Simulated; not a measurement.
# O8P2H4Rb2, a composed functional: a self-consistent calculation at fixed positions

Program: an electronic-structure code (development build), plane waves with its own PAW datasets. The cell matches entry 1530148 of the Crystallography Open Database, at 1.033 times its volume per atom.

## Input

Lengths are in Å, energies in eV and positions fractional. Keys for the starting density, mixing and convergence are left out.

```yaml
crystal:
  lattice:
    - [0.0, 5.39414853, 3.66045949]
    - [5.45884596, 0.0, 3.66045949]
    - [5.45884596, 5.39414853, 0.0]
  atoms:
    - { symbol: O, position: [0.2192, 0.0476, 0.009] }
    - { symbol: O, position: [0.0476, 0.2192, 0.7242] }
    - { symbol: O, position: [0.5258, 0.241, 0.2024] }
    - { symbol: O, position: [0.241, 0.5258, 0.0308] }
    - { symbol: P, position: [0.0, 0.0, 0.0] }
    - { symbol: P, position: [0.25, 0.25, 0.25] }
    - { symbol: H, position: [0.3656, 0.915, 0.9978] }
    - { symbol: H, position: [0.915, 0.3656, 0.7216] }
    - { symbol: H, position: [0.5284, 0.2522, 0.335] }
    - { symbol: H, position: [0.2522, 0.5284, 0.8844] }
    - { symbol: Rb, position: [0.5165, 0.5165, 0.4835] }
    - { symbol: Rb, position: [0.7665, 0.7665, 0.7335] }
    - { symbol: O, position: [0.7456, 0.0312, 0.198] }
    - { symbol: O, position: [0.0312, 0.7456, 0.0252] }
    - { symbol: O, position: [0.2248, 0.052, 0.2188] }
    - { symbol: O, position: [0.052, 0.2248, 0.5044] }
kpoints:
  mp_grid: { grid: [4, 4, 4], shift: [0.5, 0.0, 0.5] }
magnetization:
  spin_polarized: false
scf:
  occupations: { method: fermi_dirac, width: 0.0244 }
  lower_state_search: "off"
hamiltonian:
  pseudopotentials: { kind: paw }
  xc: { exchange: pbe, correlation: lyp }
basis:
  ecutwfc: 420
```

## Result

- Free energy: -12643.3494 eV per cell, -790.2093 eV per atom (its zero depends on the PAW datasets)
- Energy extrapolated to zero smearing: -12643.3490 eV per cell
- Valence electrons: 80
- k-points at the start of the run: 15
- Spin: not polarised

Electrons near each atom are the smooth valence density's integral over a sphere (radii in Å: O 0.95, P 1.39, H 0.66, Rb 1.40). The spheres may overlap, only waves up to 11 Å⁻¹ are summed, and the values aren't ionic charges.

| Atom | Electrons |
|---|---|
| O 1 | 5.98 |
| O 2 | 5.98 |
| O 3 | 5.98 |
| O 4 | 5.98 |
| P 5 | 9.40 |
| P 6 | 9.40 |
| H 7 | 0.83 |
| H 8 | 0.83 |
| H 9 | 0.83 |
| H 10 | 0.83 |
| Rb 11 | 7.45 |
| Rb 12 | 7.45 |
| O 13 | 5.95 |
| O 14 | 5.95 |
| O 15 | 5.95 |
| O 16 | 5.95 |

Long-wave Fourier components of the smooth valence density, as its integral over the cell times exp(-iG·r), in electrons:

| h k l | d, Å | Re | Im |
|---|---|---|---|
| 0 0 1 | 5.297 | 11.2 | -9.65 |
| 1 0 0 | 5.297 | 9.65 | -11.2 |
| 1 1 1 | 5.297 | 11.2 | 9.65 |
| 0 1 0 | 5.297 | 9.65 | -11.2 |
| 1 1 2 | 3.837 | 19.6 | 0.00 |
| 1 -1 0 | 3.837 | 19.6 | 0.00 |
| 0 1 2 | 3.120 | -13.1 | 3.10 |
| 0 2 1 | 3.120 | 3.10 | -13.1 |
| 1 2 2 | 3.120 | -13.1 | -3.10 |
| 1 -1 -1 | 3.120 | 3.10 | -13.1 |
| 1 0 2 | 3.095 | 5.26 | -15.0 |
| 1 -1 1 | 3.095 | -15.0 | -5.26 |
| 2 0 1 | 3.095 | -15.0 | 5.26 |
| 2 1 2 | 3.095 | 5.26 | 15.0 |

This state isn't known to be the ground state.
